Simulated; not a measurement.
# Eu4Ag4Sn4, PBE +U: a self-consistent calculation at fixed positions

Program: an electronic-structure code (development build), plane waves with its own PAW datasets. The cell is a known structure type with other elements put in, at an estimated volume. It was generated, and needn't be a real material.

## Input

Lengths are in Å, energies in eV and positions fractional. Keys for the starting density, mixing and convergence are left out.

```yaml
crystal:
  lattice:
    - [0.0, 8.44055026, 0.0]
    - [4.87315451, 0.0, 0.0]
    - [0.0, 0.0, 7.63203543]
  atoms:
    - { symbol: Eu, position: [0.0, 0.0, 0.0], spin: 7.0 }
    - { symbol: Eu, position: [0.5, 0.5, 0.0], spin: -7.0 }
    - { symbol: Eu, position: [0.0, 0.0, 0.5], spin: 7.0 }
    - { symbol: Eu, position: [0.5, 0.5, 0.5], spin: -7.0 }
    - { symbol: Ag, position: [0.33335, 0.99995, 0.6907], spin: 0.0 }
    - { symbol: Ag, position: [0.83335, 0.49995, 0.6907], spin: 0.0 }
    - { symbol: Ag, position: [0.16665, 0.49995, 0.1907], spin: 0.0 }
    - { symbol: Ag, position: [0.66665, 0.99995, 0.1907], spin: 0.0 }
    - { symbol: Sn, position: [0.33335, 0.99995, 0.2802], spin: 0.0 }
    - { symbol: Sn, position: [0.83335, 0.49995, 0.2802], spin: 0.0 }
    - { symbol: Sn, position: [0.16665, 0.49995, 0.7802], spin: 0.0 }
    - { symbol: Sn, position: [0.66665, 0.99995, 0.7802], spin: 0.0 }
kpoints:
  mp_grid: { grid: [2, 4, 3], shift: [0.0, 0.0, 0.0] }
magnetization:
  spin_polarized: true
scf:
  occupations: { method: gaussian, width: 0.2531 }
hamiltonian:
  pseudopotentials: { kind: paw }
  xc: pbe
  hubbard: { projectors: atomic, sites: [{ species: Eu, l: f, u_eff: 7.18 }] }
basis:
  ecutwfc: 420
```

## Result

- Free energy: -89529.5986 eV per cell, -7460.7999 eV per atom (its zero depends on the PAW datasets)
- Energy extrapolated to zero smearing: -89529.4591 eV per cell
- Valence electrons: 200
- k-points at the start of the run: 14
- Spin: collinear
- Total spin moment of the cell: about 0.0 μB

Electrons near each atom are the smooth valence density's integral over a sphere (radii in Å: Eu 1.40, Ag 1.40, Sn 1.40). The spheres may overlap, only waves up to 11 Å⁻¹ are summed, and the values aren't ionic charges. The spin moments are the program's own, from other spheres that don't overlap.

| Atom | Electrons | Spin moment, μB |
|---|---|---|
| Eu 1 | 14.89 | 6.93 |
| Eu 2 | 14.89 | -6.93 |
| Eu 3 | 14.89 | 6.93 |
| Eu 4 | 14.89 | -6.93 |
| Ag 5 | 18.09 | 0.00 |
| Ag 6 | 18.09 | 0.00 |
| Ag 7 | 18.09 | 0.00 |
| Ag 8 | 18.09 | 0.00 |
| Sn 9 | 12.29 | 0.01 |
| Sn 10 | 12.29 | -0.01 |
| Sn 11 | 12.29 | -0.01 |
| Sn 12 | 12.29 | 0.01 |

Long-wave Fourier components of the smooth valence density, as the integral over the cell of the density times exp(-iG·r), in electrons:

| h k l | d, Å | Re | Im |
|---|---|---|---|
| 1 1 0 | 4.220 | -1.84 | -0.02 |
| 1 -1 0 | 4.220 | -1.84 | 0.02 |
| 2 0 0 | 4.220 | -1.83 | 0.00 |
| 0 0 2 | 3.816 | -32.5 | -25.1 |
| 1 1 1 | 3.693 | 13.8 | 24.4 |
| 1 1 -1 | 3.693 | -13.8 | 24.4 |
| 1 -1 1 | 3.693 | 13.8 | 24.4 |
| 1 -1 -1 | 3.693 | -13.8 | 24.4 |
| 2 0 1 | 3.693 | -13.8 | -24.4 |
| 2 0 -1 | 3.693 | 13.8 | -24.4 |
| 1 1 2 | 2.830 | 69.3 | 10.6 |
| 1 1 -2 | 2.830 | 69.3 | -10.6 |
| 1 -1 2 | 2.830 | 69.3 | 10.6 |
| 1 -1 -2 | 2.830 | 69.3 | -10.6 |

This state isn't known to be the ground state.
